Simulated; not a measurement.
# I2Li2O4H8, r2SCAN: a self-consistent calculation at fixed positions

Program: an electronic-structure code (development build), plane waves with its own PAW datasets. The cell is strained, with displaced atoms. It was generated, and needn't be a real material.

## Input

Lengths are in Å, energies in eV and positions fractional. Keys for the starting density, mixing and convergence are left out.

```yaml
crystal:
  lattice:
    - [5.359403, 0.012494, -0.06646]
    - [2.63928, 6.177398, -0.057137]
    - [1.03667, 3.00523, 6.244042]
  atoms:
    - { symbol: I, position: [0.263611, 0.131269, 0.226479] }
    - { symbol: I, position: [0.738355, 0.877172, 0.775046] }
    - { symbol: Li, position: [0.300307, 0.425808, 0.487573] }
    - { symbol: Li, position: [0.692162, 0.579446, 0.52594] }
    - { symbol: O, position: [0.990394, 0.688047, 0.325876] }
    - { symbol: O, position: [0.02164, 0.293172, 0.690788] }
    - { symbol: O, position: [0.610398, 0.46877, 0.316063] }
    - { symbol: O, position: [0.389587, 0.515109, 0.687114] }
    - { symbol: H, position: [0.97994, 0.696449, 0.175404] }
    - { symbol: H, position: [0.020404, 0.286319, 0.834583] }
    - { symbol: H, position: [0.067131, 0.809033, 0.27743] }
    - { symbol: H, position: [0.922875, 0.175203, 0.716764] }
    - { symbol: H, position: [0.574371, 0.631239, 0.158901] }
    - { symbol: H, position: [0.425995, 0.363382, 0.823078] }
    - { symbol: H, position: [0.728707, 0.364324, 0.254491] }
    - { symbol: H, position: [0.26703, 0.641405, 0.73251] }
kpoints:
  mp_grid: { grid: [4, 3, 3], shift: [0.5, 0.5, 0.5] }
magnetization:
  spin_polarized: false
scf:
  occupations: { method: fermi_dirac }
  lower_state_search: "off"
hamiltonian:
  pseudopotentials: { kind: paw }
  xc: r2scan
basis:
  ecutwfc: 500
```

## Result

- Free energy: -17875.4468 eV per cell, -1117.2154 eV per atom (its zero depends on the PAW datasets)
- Energy extrapolated to zero smearing: -17875.4468 eV per cell
- Valence electrons: 72
- k-points at the start of the run: 18
- Spin: not polarised

Electrons near each atom are the smooth valence density's integral over a sphere (radii in Å: I 1.40, Li 1.40, O 0.95, H 0.66). The spheres may overlap, only waves up to 11 Å⁻¹ are summed, and the values aren't ionic charges.

| Atom | Electrons |
|---|---|
| I 1 | 15.13 |
| I 2 | 15.12 |
| Li 3 | 3.61 |
| Li 4 | 3.26 |
| O 5 | 5.99 |
| O 6 | 5.95 |
| O 7 | 5.93 |
| O 8 | 6.00 |
| H 9 | 0.88 |
| H 10 | 1.00 |
| H 11 | 1.07 |
| H 12 | 0.85 |
| H 13 | 0.72 |
| H 14 | 0.94 |
| H 15 | 1.06 |
| H 16 | 0.96 |

Long-wave Fourier components of the smooth valence density, as its integral over the cell times exp(-iG·r), in electrons:

| h k l | d, Å | Re | Im |
|---|---|---|---|
| 0 0 1 | 6.268 | -8.50 | 0.45 |
| 0 1 0 | 5.574 | -0.56 | -1.28 |
| 0 1 1 | 5.499 | 2.37 | 0.62 |
| 1 0 0 | 4.918 | 0.05 | -0.43 |
| 1 1 0 | 4.659 | -14.8 | 1.09 |
| 1 1 1 | 4.474 | -16.9 | 0.00 |
| 1 0 -1 | 3.959 | 16.4 | 0.07 |
| 1 0 1 | 3.786 | -16.3 | 0.49 |
| 0 1 -1 | 3.488 | 18.0 | -0.92 |
| 0 1 2 | 3.433 | -17.9 | 1.61 |
| 1 1 -1 | 3.277 | 5.93 | -0.92 |
| 1 2 1 | 3.253 | 0.96 | 0.90 |
| 1 -1 -1 | 3.180 | 30.8 | -0.46 |
| 1 -1 0 | 3.147 | 20.9 | 0.27 |

This state isn't known to be the ground state.
